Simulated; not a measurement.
# ZnSe, PBE: a self-consistent calculation at fixed positions

Program: an electronic-structure code (development build), plane waves with its own PAW datasets. The cell is a known structure type with other elements put in, at an estimated volume. It was generated, and needn't be a real material.

## Input

Lengths are in Å, energies in eV and positions fractional. Keys for the starting density, mixing and convergence are left out.

```yaml
crystal:
  lattice:
    - [0.0, 2.802515, 2.802515]
    - [2.802515, 0.0, 2.802515]
    - [2.802515, 2.802515, 0.0]
  atoms:
    - { symbol: Zn, position: [0.0, 0.0, 0.0] }
    - { symbol: Se, position: [0.25, 0.25, 0.25] }
kpoints:
  mp_grid: { grid: [6, 6, 6], shift: [0.0, 0.0, 0.0] }
magnetization:
  spin_polarized: false
scf:
  occupations: { method: fermi_dirac }
  lower_state_search: "off"
hamiltonian:
  pseudopotentials: { kind: paw }
  xc: pbe
basis:
  ecutwfc: 420
```

## Result

- Free energy: -8789.4906 eV per cell, -4394.7453 eV per atom (its zero depends on the PAW datasets)
- Energy extrapolated to zero smearing: -8789.4906 eV per cell
- Valence electrons: 28
- k-points at the start of the run: 16
- Spin: not polarised

Electrons near each atom are the smooth valence density's integral over a sphere (radii in Å: Zn 1.40, Se 1.40). The spheres may overlap, only waves up to 11 Å⁻¹ are summed, and the values aren't ionic charges.

| Atom | Electrons |
|---|---|
| Zn 1 | 11.38 |
| Se 2 | 15.19 |

Long-wave Fourier components of the smooth valence density, as its integral over the cell times exp(-iG·r), in electrons:

| h k l | d, Å | Re | Im |
|---|---|---|---|
| 0 0 1 | 3.236 | 8.74 | -11.4 |
| 0 1 0 | 3.236 | 8.74 | -11.4 |
| 1 0 0 | 3.236 | 8.74 | -11.4 |
| 1 1 1 | 3.236 | 8.74 | 11.4 |
| 0 1 1 | 2.803 | -2.31 | 0.00 |
| 1 0 1 | 2.803 | -2.31 | 0.00 |
| 1 1 0 | 2.803 | -2.31 | 0.00 |
| 0 1 -1 | 1.982 | 14.0 | 0.00 |
| 1 0 -1 | 1.982 | 14.0 | 0.00 |
| 1 1 2 | 1.982 | 14.0 | 0.00 |
| 1 -1 0 | 1.982 | 14.0 | 0.00 |
| 1 2 1 | 1.982 | 14.0 | 0.00 |
| 2 1 1 | 1.982 | 14.0 | 0.00 |
| 0 1 2 | 1.690 | 5.47 | 6.45 |

This state isn't known to be the ground state.
